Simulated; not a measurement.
# Sm3Ni6Si6, PBE: a self-consistent calculation at fixed positions

Program: an electronic-structure code (development build), plane waves with its own PAW datasets. The cell is a slab in vacuum. It was generated, and needn't be a real material.

## Input

Lengths are in Å, energies in eV and positions fractional. Keys for the starting density, mixing and convergence are left out.

```yaml
crystal:
  lattice:
    - [5.56538, 0.0, 0.0]
    - [-1.429632, 3.552513, 0.0]
    - [0.0, 0.0, 19.733048]
  atoms:
    - { symbol: Sm, position: [0.206471, 0.097196, 0.162794] }
    - { symbol: Sm, position: [0.42854, 0.204037, 0.346753] }
    - { symbol: Sm, position: [0.665502, 0.333017, 0.532897] }
    - { symbol: Ni, position: [0.506059, 0.261965, 0.025708] }
    - { symbol: Ni, position: [0.74699, 0.383507, 0.208564] }
    - { symbol: Ni, position: [0.992259, 0.478204, 0.393224] }
    - { symbol: Ni, position: [0.64631, 0.819812, 0.117732] }
    - { symbol: Ni, position: [0.879265, 0.96085, 0.298784] }
    - { symbol: Ni, position: [0.103354, 0.045419, 0.483888] }
    - { symbol: Si, position: [0.309076, 0.66127, 0.04069] }
    - { symbol: Si, position: [0.538091, 0.766232, 0.226333] }
    - { symbol: Si, position: [0.777343, 0.885829, 0.41687] }
    - { symbol: Si, position: [0.844548, 0.421409, 0.095276] }
    - { symbol: Si, position: [0.10274, 0.53286, 0.28213] }
    - { symbol: Si, position: [0.329636, 0.676015, 0.458029] }
kpoints:
  mp_grid: { grid: [4, 5, 1], shift: [0.0, 0.0, 0.0] }
magnetization:
  spin_polarized: false
scf:
  occupations: { method: fermi_dirac }
  lower_state_search: "off"
hamiltonian:
  pseudopotentials: { kind: paw }
  xc: pbe
basis:
  ecutwfc: 420
```

## Result

- Free energy: -63579.8056 eV per cell, -4238.6537 eV per atom (its zero depends on the PAW datasets)
- Energy extrapolated to zero smearing: -63578.5778 eV per cell
- Valence electrons: 180
- k-points at the start of the run: 11
- Spin: not polarised

Electrons near each atom are the smooth valence density's integral over a sphere (radii in Å: Sm 1.40, Ni 1.38, Si 1.40). The spheres may overlap, only waves up to 11 Å⁻¹ are summed, and the values aren't ionic charges.

| Atom | Electrons |
|---|---|
| Sm 1 | 13.85 |
| Sm 2 | 13.88 |
| Sm 3 | 13.74 |
| Ni 4 | 17.86 |
| Ni 5 | 18.19 |
| Ni 6 | 18.27 |
| Ni 7 | 18.23 |
| Ni 8 | 18.15 |
| Ni 9 | 17.96 |
| Si 10 | 3.55 |
| Si 11 | 4.01 |
| Si 12 | 3.98 |
| Si 13 | 3.80 |
| Si 14 | 3.96 |
| Si 15 | 3.80 |

Long-wave Fourier components of the smooth valence density, as its integral over the cell times exp(-iG·r), in electrons:

| h k l | d, Å | Re | Im |
|---|---|---|---|
| 0 0 1 | 19.733 | -18.2 | -99.1 |
| 0 0 2 | 9.867 | 14.1 | -5.96 |
| 0 0 3 | 6.578 | -14.6 | -21.1 |
| 1 0 0 | 5.163 | -0.37 | 23.9 |
| 1 0 1 | 4.995 | -19.5 | -1.54 |
| 1 0 -1 | 4.995 | -55.7 | 14.2 |
| 0 0 4 | 4.933 | 6.29 | -7.29 |
| 1 0 2 | 4.574 | 1.81 | 14.3 |
| 1 0 -2 | 4.574 | -27.5 | -43.8 |
| 1 0 3 | 4.061 | -25.3 | -1.30 |
| 1 0 -3 | 4.061 | 4.79 | -5.47 |
| 0 0 5 | 3.947 | -4.57 | 11.0 |
| 1 -1 0 | 3.626 | 10.9 | -29.4 |
| 1 0 4 | 3.567 | 10.4 | 23.1 |

This state isn't known to be the ground state.
